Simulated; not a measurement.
# Ni6Ga9, revPBE: a self-consistent calculation at fixed positions

Program: an electronic-structure code (development build), plane waves with its own PAW datasets. The cell is a slab in vacuum. It was generated, and needn't be a real material.

## Input

Lengths are in Å, energies in eV and positions fractional. Keys for the starting density, mixing and convergence are left out.

```yaml
crystal:
  lattice:
    - [4.156612, 0.0, 0.0]
    - [0.023166, -5.01767, 0.0]
    - [0.0, 0.0, 26.63521445]
  atoms:
    - { symbol: Ni, position: [0.72435, 0.163117, 0.41034179] }
    - { symbol: Ni, position: [0.234429, 0.1785, 0.54920162] }
    - { symbol: Ni, position: [0.75222, 0.135885, 0.6808736] }
    - { symbol: Ni, position: [0.731929, 0.848799, 0.3191264] }
    - { symbol: Ni, position: [0.252422, 0.883897, 0.45497103] }
    - { symbol: Ni, position: [0.747474, 0.869403, 0.5924232] }
    - { symbol: Ga, position: [0.249276, 0.001653, 0.36908025] }
    - { symbol: Ga, position: [0.774859, 0.99158, 0.49979621] }
    - { symbol: Ga, position: [0.283634, 0.015602, 0.63797936] }
    - { symbol: Ga, position: [0.745962, 0.617574, 0.41225461] }
    - { symbol: Ga, position: [0.276006, 0.638436, 0.54764209] }
    - { symbol: Ga, position: [0.761415, 0.62335, 0.67307279] }
    - { symbol: Ga, position: [0.753452, 0.389245, 0.32187958] }
    - { symbol: Ga, position: [0.246447, 0.368704, 0.45739138] }
    - { symbol: Ga, position: [0.765149, 0.399731, 0.58845749] }
kpoints:
  mp_grid: { grid: [4, 4, 1], shift: [0.5, 0.5, 0.0] }
magnetization:
  spin_polarized: false
scf:
  occupations: { method: fermi_dirac }
  lower_state_search: "off"
hamiltonian:
  pseudopotentials: { kind: paw }
  xc: revpbe
efield:
  axis: 3
  dipole_correction: true
  amplitude: -0.294
basis:
  ecutwfc: 420
```

## Result

- Free energy: -69143.8542 eV per cell, -4609.5903 eV per atom (its zero depends on the PAW datasets)
- Energy extrapolated to zero smearing: -69143.7247 eV per cell
- Valence electrons: 225
- k-points at the start of the run: 8
- Spin: not polarised

Electrons near each atom are the smooth valence density's integral over a sphere (radii in Å: Ni 1.38, Ga 1.40). The spheres may overlap, only waves up to 11 Å⁻¹ are summed, and the values aren't ionic charges.

| Atom | Electrons |
|---|---|
| Ni 1 | 17.87 |
| Ni 2 | 17.81 |
| Ni 3 | 17.49 |
| Ni 4 | 17.41 |
| Ni 5 | 17.87 |
| Ni 6 | 17.88 |
| Ga 7 | 12.10 |
| Ga 8 | 12.16 |
| Ga 9 | 12.14 |
| Ga 10 | 12.14 |
| Ga 11 | 12.15 |
| Ga 12 | 12.00 |
| Ga 13 | 11.93 |
| Ga 14 | 12.16 |
| Ga 15 | 12.25 |

Long-wave Fourier components of the smooth valence density, as its integral over the cell times exp(-iG·r), in electrons:

| h k l | d, Å | Re | Im |
|---|---|---|---|
| 0 0 1 | 26.635 | -168 | 1.40 |
| 0 0 2 | 13.318 | 48.5 | -2.08 |
| 0 0 3 | 8.878 | 34.7 | 1.19 |
| 0 0 4 | 6.659 | -37.4 | 1.29 |
| 0 0 5 | 5.327 | 2.20 | -3.63 |
| 0 1 0 | 5.018 | 43.2 | -3.51 |
| 0 1 1 | 4.931 | -25.7 | 5.35 |
| 0 1 -1 | 4.931 | -39.1 | 1.75 |
| 0 1 2 | 4.696 | 6.21 | -3.50 |
| 0 1 -2 | 4.696 | 11.9 | -3.24 |
| 0 0 6 | 4.439 | 4.97 | 3.60 |
| 0 1 3 | 4.368 | 1.08 | -1.79 |
| 0 1 -3 | 4.368 | 16.4 | 6.54 |
| 1 0 0 | 4.157 | -3.28 | 41.2 |

This state isn't known to be the ground state.
